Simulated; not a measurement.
# HoYO4Bi2, LDA: a self-consistent calculation at fixed positions

Program: an electronic-structure code (development build), plane waves with its own PAW datasets. The cell is a slab in vacuum. It was generated, and needn't be a real material.

## Input

Lengths are in Å, energies in eV and positions fractional. Keys for the starting density, mixing and convergence are left out.

```yaml
crystal:
  lattice:
    - [9.913026, 0.0, 0.0]
    - [0.008291, 3.839256, 0.0]
    - [0.0, 0.0, 20.203778]
  atoms:
    - { symbol: Ho, position: [0.481575, 0.000301, 0.42071339] }
    - { symbol: "Y", position: [0.911453, 0.005821, 0.51197494] }
    - { symbol: O, position: [0.707665, 0.998708, 0.57928661] }
    - { symbol: O, position: [0.78625, 0.498915, 0.48498724] }
    - { symbol: O, position: [0.116525, 0.985924, 0.45264682] }
    - { symbol: O, position: [0.044756, 0.494419, 0.53836683] }
    - { symbol: Bi, position: [0.602451, 0.479641, 0.55324441] }
    - { symbol: Bi, position: [0.220414, 0.510627, 0.46852941] }
kpoints:
  mp_grid: { grid: [2, 5, 1], shift: [0.5, 0.5, 0.0] }
magnetization:
  spin_polarized: false
scf:
  occupations: { method: fermi_dirac }
  lower_state_search: "off"
hamiltonian:
  pseudopotentials: { kind: paw }
  xc: lda
efield:
  axis: 3
  dipole_correction: true
basis:
  ecutwfc: 420
```

## Result

- Free energy: -41234.9487 eV per cell, -5154.3686 eV per atom (its zero depends on the PAW datasets)
- Energy extrapolated to zero smearing: -41234.5519 eV per cell
- Valence electrons: 86
- k-points at the start of the run: 5
- Spin: not polarised

Electrons near each atom are the smooth valence density's integral over a sphere (radii in Å: Ho 1.40, Y 1.40, O 0.95, Bi 1.40). The spheres may overlap, only waves up to 11 Å⁻¹ are summed, and the values aren't ionic charges.

| Atom | Electrons |
|---|---|
| Ho 1 | 18.90 |
| Y 2 | 8.81 |
| O 3 | 5.55 |
| O 4 | 5.56 |
| O 5 | 5.60 |
| O 6 | 5.55 |
| Bi 7 | 12.75 |
| Bi 8 | 12.83 |

Long-wave Fourier components of the smooth valence density, as its integral over the cell times exp(-iG·r), in electrons:

| h k l | d, Å | Re | Im |
|---|---|---|---|
| 0 0 1 | 20.204 | -80.0 | -5.12 |
| 0 0 2 | 10.102 | 63.7 | 8.62 |
| 1 0 0 | 9.913 | -9.80 | 3.49 |
| 1 0 1 | 8.899 | -2.80 | 1.99 |
| 1 0 -1 | 8.899 | 16.7 | -8.10 |
| 1 0 2 | 7.075 | 17.8 | -6.36 |
| 1 0 -2 | 7.075 | -16.9 | 10.2 |
| 0 0 3 | 6.735 | -41.8 | -9.63 |
| 1 0 3 | 5.571 | -31.3 | 8.15 |
| 1 0 -3 | 5.571 | 11.6 | -9.06 |
| 0 0 4 | 5.051 | 19.4 | 8.23 |
| 2 0 0 | 4.957 | 8.40 | -12.8 |
| 2 0 1 | 4.814 | -1.94 | 6.33 |
| 2 0 -1 | 4.814 | -11.7 | 17.3 |

This state isn't known to be the ground state.
